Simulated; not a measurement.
# BaSnAg2S4, revPBE: a self-consistent calculation at fixed positions

Program: an electronic-structure code (development build), plane waves with its own PAW datasets. The cell is disordered. It was generated, and needn't be a real material.

## Input

Lengths are in Å, energies in eV and positions fractional. Keys for the starting density, mixing and convergence are left out.

```yaml
crystal:
  lattice:
    - [5.035927, -0.06864, -0.400038]
    - [1.490073, 6.371013, -1.514312]
    - [0.59174, 0.082168, 6.136777]
  atoms:
    - { symbol: Ba, position: [0.305908, 0.117988, 0.468576] }
    - { symbol: Sn, position: [0.71015, 0.448255, 0.366655] }
    - { symbol: Ag, position: [0.156792, 0.768778, 0.910918] }
    - { symbol: Ag, position: [0.806769, 0.415595, 0.872662] }
    - { symbol: S, position: [0.698596, 0.086408, 0.040754] }
    - { symbol: S, position: [0.905227, 0.806405, 0.327603] }
    - { symbol: S, position: [0.653242, 0.790739, 0.734891] }
    - { symbol: S, position: [0.308688, 0.395265, 0.053616] }
kpoints:
  mp_grid: { grid: [4, 3, 3], shift: [0.5, 0.5, 0.0] }
magnetization:
  spin_polarized: false
scf:
  occupations: { method: fermi_dirac }
  lower_state_search: "off"
hamiltonian:
  pseudopotentials: { kind: paw }
  xc: revpbe
basis:
  ecutwfc: 420
```

## Result

- Free energy: -30798.4917 eV per cell, -3849.8115 eV per atom (its zero depends on the PAW datasets)
- Energy extrapolated to zero smearing: -30798.4467 eV per cell
- Valence electrons: 86
- k-points at the start of the run: 18
- Spin: not polarised

Electrons near each atom are the smooth valence density's integral over a sphere (radii in Å: Ba 1.40, Sn 1.40, Ag 1.40, S 1.32). The spheres may overlap, only waves up to 11 Å⁻¹ are summed, and the values aren't ionic charges.

| Atom | Electrons |
|---|---|
| Ba 1 | 7.35 |
| Sn 2 | 12.08 |
| Ag 3 | 17.90 |
| Ag 4 | 17.94 |
| S 5 | 5.15 |
| S 6 | 5.14 |
| S 7 | 5.19 |
| S 8 | 5.17 |

Long-wave Fourier components of the smooth valence density, as the integral over the cell of the density times exp(-iG·r), in electrons:

| h k l | d, Å | Re | Im |
|---|---|---|---|
| 0 1 0 | 6.410 | -15.3 | 3.47 |
| 0 0 1 | 6.041 | 17.8 | 8.56 |
| 0 1 -1 | 4.913 | 1.99 | 9.41 |
| 1 0 0 | 4.912 | 7.80 | 12.7 |
| 1 1 0 | 4.430 | 12.0 | -9.16 |
| 0 1 1 | 4.015 | -12.7 | 4.57 |
| 1 0 1 | 3.933 | 11.5 | 2.27 |
| 1 1 -1 | 3.720 | 7.03 | 4.77 |
| 1 0 -1 | 3.700 | 8.64 | -9.77 |
| 1 -1 0 | 3.522 | -15.4 | -26.6 |
| 1 1 1 | 3.441 | 19.2 | 10.4 |
| 1 -1 1 | 3.270 | -17.2 | -13.1 |
| 0 2 0 | 3.205 | -2.05 | 19.6 |
| 0 2 -1 | 3.099 | -1.82 | 17.9 |

This state isn't known to be the ground state.
